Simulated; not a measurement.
# Bi2K2F11S, a composed functional: a self-consistent calculation at fixed positions

Program: an electronic-structure code (development build), plane waves with its own PAW datasets. The cell is a crystal's, with a point defect. It was generated, and needn't be a real material.

## Input

Lengths are in Å, energies in eV and positions fractional. Keys for the starting density, mixing and convergence are left out.

```yaml
crystal:
  lattice:
    - [5.392357, 0.128862, 0.016111]
    - [0.128862, 5.387916, 0.042657]
    - [0.030914, 0.081851, 10.253787]
  atoms:
    - { symbol: Bi, position: [0.020051, 0.00651, 0.255641] }
    - { symbol: Bi, position: [0.987367, 0.996593, 0.757256] }
    - { symbol: K, position: [0.50554, 0.492321, 0.004425] }
    - { symbol: K, position: [0.510438, 0.510969, 0.506703] }
    - { symbol: F, position: [0.302605, 0.718883, 0.254937] }
    - { symbol: F, position: [0.708413, 0.709397, 0.751197] }
    - { symbol: F, position: [0.718771, 0.272686, 0.246104] }
    - { symbol: F, position: [0.30781, 0.29348, 0.751271] }
    - { symbol: F, position: [0.291974, 0.132612, 0.114312] }
    - { symbol: F, position: [0.147132, 0.730378, 0.885695] }
    - { symbol: F, position: [0.712636, 0.874524, 0.110239] }
    - { symbol: F, position: [0.863523, 0.263995, 0.88912] }
    - { symbol: F, position: [0.722102, 0.115512, 0.603972] }
    - { symbol: F, position: [0.863064, 0.712777, 0.390382] }
    - { symbol: S, position: [0.289811, 0.876974, 0.610631] }
    - { symbol: F, position: [0.116607, 0.290556, 0.389807] }
kpoints:
  mp_grid: { grid: [4, 4, 2], shift: [0.5, 0.0, 0.5] }
magnetization:
  spin_polarized: false
scf:
  occupations: { method: fermi_dirac, width: 0.0408 }
  lower_state_search: "off"
hamiltonian:
  pseudopotentials: { kind: paw }
  xc: { exchange: r2scan, correlation: pbe }
basis:
  ecutwfc: 500
```

## Result

- Free energy: -37713.4499 eV per cell, -2357.0906 eV per atom (its zero depends on the PAW datasets)
- Energy extrapolated to zero smearing: -37713.4221 eV per cell
- Valence electrons: 131
- k-points at the start of the run: 16
- Spin: not polarised

Electrons near each atom are the smooth valence density's integral over a sphere (radii in Å: Bi 1.40, K 1.40, F 0.96, S 1.32). The spheres may overlap, only waves up to 11 Å⁻¹ are summed, and the values aren't ionic charges.

| Atom | Electrons |
|---|---|
| Bi 1 | 12.47 |
| Bi 2 | 12.72 |
| K 3 | 7.84 |
| K 4 | 7.90 |
| F 5 | 6.65 |
| F 6 | 6.66 |
| F 7 | 6.66 |
| F 8 | 6.61 |
| F 9 | 6.65 |
| F 10 | 6.70 |
| F 11 | 6.61 |
| F 12 | 6.67 |
| F 13 | 6.68 |
| F 14 | 6.64 |
| S 15 | 5.17 |
| F 16 | 6.66 |

Long-wave Fourier components of the smooth valence density, as its integral over the cell times exp(-iG·r), in electrons:

| h k l | d, Å | Re | Im |
|---|---|---|---|
| 0 0 1 | 10.253 | 0.85 | -0.88 |
| 1 0 0 | 5.388 | 13.0 | 3.01 |
| 0 1 0 | 5.383 | 15.6 | -1.40 |
| 0 0 2 | 5.126 | -25.4 | 3.21 |
| 0 1 1 | 4.797 | 1.59 | -1.22 |
| 1 0 1 | 4.780 | -4.26 | -2.50 |
| 1 0 -1 | 4.759 | 1.25 | -1.73 |
| 0 1 -1 | 4.735 | 2.45 | 0.93 |
| 1 1 0 | 3.902 | 25.5 | 0.60 |
| 0 1 2 | 3.742 | -25.4 | -17.4 |
| 1 0 2 | 3.724 | -18.5 | 25.0 |
| 1 -1 0 | 3.720 | 26.6 | 2.71 |
| 1 0 -2 | 3.704 | -24.3 | -20.5 |
| 0 1 -2 | 3.683 | -20.2 | 16.5 |

This state isn't known to be the ground state.
